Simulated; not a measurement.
# PdSm, a composed functional: a self-consistent calculation at fixed positions

Program: an electronic-structure code (development build), plane waves with its own PAW datasets. The cell is a known structure type with other elements put in, then strained and with its atoms displaced. It was generated, and needn't be a real material.

## Input

Lengths are in Å, energies in eV and positions fractional. Keys for the starting density, mixing and convergence are left out.

```yaml
crystal:
  lattice:
    - [3.604374, 0.133672, 0.085946]
    - [0.133672, 3.513045, 0.085996]
    - [0.085946, 0.085996, 3.728738]
  atoms:
    - { symbol: Pd, position: [0.01958, 0.04944, 0.035058] }
    - { symbol: Sm, position: [0.530551, 0.524984, 0.519695] }
kpoints:
  mp_grid: { grid: [5, 5, 5], shift: [0.0, 0.0, 0.0] }
magnetization:
  spin_polarized: false
scf:
  occupations: { method: fermi_dirac }
  lower_state_search: "off"
hamiltonian:
  pseudopotentials: { kind: paw }
  xc:
    exchange: { pbe: { weight: 1.0, kappa: 0.923, mu: 0.2465 } }
    correlation: lyp
basis:
  ecutwfc: 420
```

## Result

- Free energy: -15260.2209 eV per cell, -7630.1104 eV per atom (its zero depends on the PAW datasets)
- Energy extrapolated to zero smearing: -15259.8102 eV per cell
- Valence electrons: 34
- k-points at the start of the run: 63
- Spin: not polarised

Electrons near each atom are the smooth valence density's integral over a sphere (radii in Å: Pd 1.40, Sm 1.40). The spheres may overlap, only waves up to 11 Å⁻¹ are summed, and the values aren't ionic charges.

| Atom | Electrons |
|---|---|
| Pd 1 | 17.28 |
| Sm 2 | 13.74 |

Long-wave Fourier components of the smooth valence density, as its integral over the cell times exp(-iG·r), in electrons:

| h k l | d, Å | Re | Im |
|---|---|---|---|
| 0 0 1 | 3.723 | 2.89 | -1.68 |
| 1 0 0 | 3.594 | 3.23 | 0.31 |
| 0 1 0 | 3.503 | 2.63 | -2.45 |
| 1 0 1 | 2.645 | 17.1 | -5.87 |
| 0 1 1 | 2.610 | 16.1 | -7.30 |
| 1 1 0 | 2.606 | 16.4 | -6.88 |
| 1 0 -1 | 2.530 | 17.1 | 0.48 |
| 0 1 -1 | 2.496 | 16.9 | -1.12 |
| 1 -1 0 | 2.421 | 16.2 | 1.54 |
| 1 1 1 | 2.204 | 1.28 | -2.36 |
| 1 1 -1 | 2.072 | 2.19 | -0.41 |
| 1 -1 -1 | 2.031 | 1.59 | 2.51 |
| 1 -1 1 | 2.029 | 2.25 | 0.60 |
| 0 0 2 | 1.861 | 10.2 | -3.89 |

A later search on this cell and these settings reached a state 88 meV per atom lower, so the state above isn't the ground state.
